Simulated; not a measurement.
# Rb2Au2Se2, PBE: a self-consistent calculation at fixed positions

Program: an electronic-structure code (development build), plane waves with its own PAW datasets. The cell is a slab in vacuum. It was generated, and needn't be a real material.

## Input

Lengths are in Å, energies in eV and positions fractional. Keys for the starting density, mixing and convergence are left out.

```yaml
crystal:
  lattice:
    - [5.558542, 0.0, 0.0]
    - [-1.100656, -5.400988, 0.0]
    - [0.0, 0.0, 19.532551]
  atoms:
    - { symbol: Rb, position: [0.682601, 0.479126, 0.302088] }
    - { symbol: Rb, position: [0.317432, 0.612662, 0.117879] }
    - { symbol: Au, position: [0.971822, 0.993101, 0.061956] }
    - { symbol: Au, position: [0.020965, 0.039792, 0.211493] }
    - { symbol: Se, position: [0.18368, 0.793362, 0.298777] }
    - { symbol: Se, position: [0.825488, 0.235102, 0.124165] }
kpoints:
  mp_grid: { grid: [4, 4, 1], shift: [0.0, 0.0, 0.0] }
magnetization:
  spin_polarized: false
scf:
  occupations: { method: fermi_dirac, width: 0.0346 }
  lower_state_search: "off"
hamiltonian:
  pseudopotentials: { kind: paw }
  xc: pbe
basis:
  ecutwfc: 420
```

## Result

- Free energy: -43772.3221 eV per cell, -7295.3870 eV per atom (its zero depends on the PAW datasets)
- Energy extrapolated to zero smearing: -43772.3177 eV per cell
- Valence electrons: 88
- k-points at the start of the run: 10
- Spin: not polarised

Electrons near each atom are the smooth valence density's integral over a sphere (radii in Å: Rb 1.40, Au 1.40, Se 1.40). The spheres may overlap, only waves up to 11 Å⁻¹ are summed, and the values aren't ionic charges.

| Atom | Electrons |
|---|---|
| Rb 1 | 7.47 |
| Rb 2 | 7.47 |
| Au 3 | 18.08 |
| Au 4 | 17.91 |
| Se 5 | 15.00 |
| Se 6 | 15.62 |

Long-wave Fourier components of the smooth valence density, as the integral over the cell of the density times exp(-iG·r), in electrons:

| h k l | d, Å | Re | Im |
|---|---|---|---|
| 0 0 1 | 19.533 | 31.9 | -65.9 |
| 0 0 2 | 9.766 | -21.5 | -30.7 |
| 0 0 3 | 6.511 | -1.43 | -6.12 |
| 1 0 0 | 5.447 | 38.8 | 0.19 |
| 0 1 0 | 5.401 | 25.4 | -0.17 |
| 1 0 1 | 5.246 | 17.1 | -18.5 |
| 1 0 -1 | 5.246 | 23.0 | 35.5 |
| 0 1 1 | 5.206 | 18.4 | -27.1 |
| 0 1 -1 | 5.206 | 15.0 | 5.24 |
| 0 0 4 | 4.883 | -4.54 | -23.4 |
| 1 0 2 | 4.757 | 5.62 | -10.7 |
| 1 0 -2 | 4.757 | -16.4 | 29.0 |
| 0 1 2 | 4.726 | -18.5 | -22.1 |
| 0 1 -2 | 4.726 | 17.0 | 9.81 |

This state isn't known to be the ground state.
